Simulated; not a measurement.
# Au2Ag2, a composed functional: a self-consistent calculation at fixed positions

Program: an electronic-structure code (development build), plane waves with its own PAW datasets. The cell is a known structure type with other elements put in, at an estimated volume, with no exact symmetry. It was generated, and needn't be a real material.

## Input

Lengths are in Å, energies in eV and positions fractional. Keys for the starting density, mixing and convergence are left out.

```yaml
crystal:
  lattice:
    - [2.982425, 0.00110289, -0.00412544]
    - [0.00143163, 3.78262082, 0.02326827]
    - [-0.00909099, 0.03949812, 6.4230095]
  atoms:
    - { symbol: Au, position: [0.489939, 0.510891, 0.774657] }
    - { symbol: Ag, position: [0.507392, 0.001248, 0.539173] }
    - { symbol: Ag, position: [0.991809, 0.504604, 0.468012] }
    - { symbol: Au, position: [0.994928, 0.001025, 0.219575] }
kpoints:
  mp_grid: { grid: [6, 5, 3], shift: [0.0, 0.5, 0.0] }
magnetization:
  spin_polarized: false
scf:
  occupations: { method: fermi_dirac }
  lower_state_search: "off"
hamiltonian:
  pseudopotentials: { kind: paw }
  xc: { exchange: b88, correlation: lyp }
basis:
  ecutwfc: 420
```

## Result

- Free energy: -41557.4311 eV per cell, -10389.3578 eV per atom (its zero depends on the PAW datasets)
- Energy extrapolated to zero smearing: -41557.4049 eV per cell
- Valence electrons: 76
- k-points at the start of the run: 46
- Spin: not polarised

Electrons near each atom are the smooth valence density's integral over a sphere (radii in Å: Au 1.40, Ag 1.40). The spheres may overlap, only waves up to 11 Å⁻¹ are summed, and the values aren't ionic charges.

| Atom | Electrons |
|---|---|
| Au 1 | 18.16 |
| Ag 2 | 19.02 |
| Ag 3 | 19.02 |
| Au 4 | 18.06 |

Long-wave Fourier components of the smooth valence density, as its integral over the cell times exp(-iG·r), in electrons:

| h k l | d, Å | Re | Im |
|---|---|---|---|
| 0 0 1 | 6.423 | -27.7 | 0.86 |
| 0 1 0 | 3.782 | 0.04 | 1.17 |
| 0 1 1 | 3.277 | -0.24 | -19.0 |
| 0 1 -1 | 3.242 | 1.40 | 18.6 |
| 0 0 2 | 3.211 | 0.44 | -1.93 |
| 1 0 0 | 2.982 | 0.01 | 0.87 |
| 1 0 -1 | 2.708 | -0.71 | 24.9 |
| 1 0 1 | 2.702 | 1.25 | -27.1 |
| 0 1 2 | 2.463 | -0.58 | -15.9 |
| 0 1 -2 | 2.433 | 0.18 | 15.0 |
| 1 1 0 | 2.343 | -2.32 | 0.50 |
| 1 -1 0 | 2.341 | -2.38 | 1.10 |
| 1 -1 -1 | 2.207 | 22.2 | 1.05 |
| 1 1 1 | 2.205 | 21.3 | -0.62 |

This state isn't known to be the ground state.
